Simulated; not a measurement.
# TeV3O6, r2SCAN: a self-consistent calculation at fixed positions

Program: an electronic-structure code (development build), plane waves with its own PAW datasets. The cell is a known structure type with other elements put in, at an estimated volume. It was generated, and needn't be a real material.

## Input

Lengths are in Å, energies in eV and positions fractional. Keys for the starting density, mixing and convergence are left out.

```yaml
crystal:
  lattice:
    - [5.2877877, 0.0, 0.0]
    - [-2.64389385, 4.57936081, 0.0]
    - [-2.64389385, 1.52645394, 4.75102928]
  atoms:
    - { symbol: Te, position: [0.148, 0.852, 0.444] }
    - { symbol: V, position: [0.648, 0.352, 0.944] }
    - { symbol: V, position: [0.352, 0.648, 0.056] }
    - { symbol: O, position: [0.444, 0.25, 0.25] }
    - { symbol: O, position: [0.75, 0.944, 0.25] }
    - { symbol: O, position: [0.056, 0.556, 0.25] }
    - { symbol: V, position: [0.852, 0.148, 0.556] }
    - { symbol: O, position: [0.556, 0.75, 0.75] }
    - { symbol: O, position: [0.25, 0.056, 0.75] }
    - { symbol: O, position: [0.944, 0.444, 0.75] }
kpoints:
  mp_grid: { grid: [4, 4, 4], shift: [0.0, 0.0, 0.0] }
magnetization:
  spin_polarized: false
scf:
  occupations: { method: fermi_dirac }
  lower_state_search: "off"
hamiltonian:
  pseudopotentials: { kind: paw }
  xc: r2scan
basis:
  ecutwfc: 500
```

## Result

- Free energy: -19157.6662 eV per cell, -1915.7666 eV per atom (its zero depends on the PAW datasets)
- Energy extrapolated to zero smearing: -19157.4552 eV per cell
- Valence electrons: 91
- k-points at the start of the run: 14
- Spin: not polarised

Electrons near each atom are the smooth valence density's integral over a sphere (radii in Å: Te 1.40, V 1.40, O 0.95). The spheres may overlap, only waves up to 11 Å⁻¹ are summed, and the values aren't ionic charges.

| Atom | Electrons |
|---|---|
| Te 1 | 14.32 |
| V 2 | 12.29 |
| V 3 | 12.33 |
| O 4 | 5.75 |
| O 5 | 5.75 |
| O 6 | 5.75 |
| V 7 | 12.34 |
| O 8 | 5.73 |
| O 9 | 5.73 |
| O 10 | 5.73 |

Long-wave Fourier components of the smooth valence density, as its integral over the cell times exp(-iG·r), in electrons:

| h k l | d, Å | Re | Im |
|---|---|---|---|
| 0 0 1 | 4.751 | -1.67 | -0.58 |
| 0 1 0 | 4.360 | 0.96 | 1.30 |
| 1 -1 -1 | 4.360 | 0.96 | 1.30 |
| 1 0 0 | 4.360 | 0.96 | -1.30 |
| 1 -1 0 | 3.853 | -14.5 | -1.32 |
| 0 1 1 | 3.853 | -14.5 | -1.32 |
| 1 0 -1 | 3.853 | -14.5 | 1.32 |
| 0 1 -1 | 2.812 | -24.4 | -0.44 |
| 1 -1 -2 | 2.812 | -24.4 | -0.44 |
| 1 0 1 | 2.812 | -24.4 | 0.44 |
| 1 -2 -1 | 2.644 | 18.9 | 0.02 |
| 1 1 0 | 2.644 | 18.9 | 0.02 |
| 2 -1 -1 | 2.644 | 18.9 | -0.02 |
| 1 0 -2 | 2.420 | -0.06 | -0.56 |

This state isn't known to be the ground state.
